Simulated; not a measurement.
# Co2Se2Sm, a composed functional +U: a self-consistent calculation at fixed positions

Program: an electronic-structure code (development build), plane waves with its own PAW datasets. The cell is a crystal's, with a point defect. It was generated, and needn't be a real material.

## Input

Lengths are in Å, energies in eV and positions fractional. Keys for the starting density, mixing and convergence are left out.

```yaml
crystal:
  lattice:
    - [-0.075665, 4.391717, -0.08765]
    - [4.142924, -0.075665, -0.061152]
    - [2.11627, 2.276475, -5.506775]
  atoms:
    - { symbol: Co, position: [0.770653, 0.251166, 0.500334] }
    - { symbol: Se, position: [0.259977, 0.725969, 0.500244] }
    - { symbol: Sm, position: [0.013063, 0.994127, 0.988702] }
    - { symbol: Co, position: [0.360049, 0.384051, 0.231967] }
    - { symbol: Se, position: [0.625836, 0.638953, 0.735467] }
kpoints:
  mp_grid: { grid: [5, 5, 4], shift: [0.0, 0.0, 0.0] }
magnetization:
  spin_polarized: false
scf:
  occupations: { method: gaussian, width: 0.0893 }
hamiltonian:
  pseudopotentials: { kind: paw }
  xc: { exchange: slater, correlation: lyp }
  hubbard:
    projectors: all-electron-ortho-atomic
    sites: [{ species: Co, l: d, u_eff: 4.5 }]
basis:
  ecutwfc: 420
```

## Result

- Free energy: -28716.2391 eV per cell, -5743.2478 eV per atom (its zero depends on the PAW datasets)
- Energy extrapolated to zero smearing: -28716.1188 eV per cell
- Valence electrons: 82
- k-points at the start of the run: 51
- Spin: not polarised

Electrons near each atom are the smooth valence density's integral over a sphere (radii in Å: Co 1.39, Se 1.40, Sm 1.40). The spheres may overlap, only waves up to 11 Å⁻¹ are summed, and the values aren't ionic charges.

| Atom | Electrons |
|---|---|
| Co 1 | 16.58 |
| Se 2 | 15.03 |
| Sm 3 | 13.56 |
| Co 4 | 16.52 |
| Se 5 | 15.16 |

Eigenvalues of the Hubbard occupation matrices (for one spin):

- Co 1 3d: 0.54 0.79 0.88 0.90 0.94
- Co 4 3d: 0.55 0.82 0.85 0.91 0.92

Long-wave Fourier components of the smooth valence density, as its integral over the cell times exp(-iG·r), in electrons:

| h k l | d, Å | Re | Im |
|---|---|---|---|
| 0 0 1 | 5.427 | -16.1 | -0.54 |
| 1 0 1 | 4.128 | -10.3 | -3.62 |
| 1 0 0 | 4.008 | -6.06 | -1.36 |
| 0 1 1 | 3.908 | -6.75 | 3.59 |
| 0 1 0 | 3.828 | -9.89 | -1.35 |
| 1 -1 0 | 3.067 | 8.87 | 5.70 |
| 1 1 1 | 2.957 | 8.46 | 2.89 |
| 1 0 2 | 2.851 | 23.3 | 7.25 |
| 0 1 2 | 2.767 | 21.1 | 2.79 |
| 1 0 -1 | 2.735 | 23.1 | -5.17 |
| 0 0 2 | 2.713 | 8.08 | -3.54 |
| 0 1 -1 | 2.683 | 24.3 | -2.30 |
| 1 -1 1 | 2.678 | 30.6 | -5.54 |
| 1 -1 -1 | 2.662 | 28.4 | -3.13 |

This state isn't known to be the ground state.
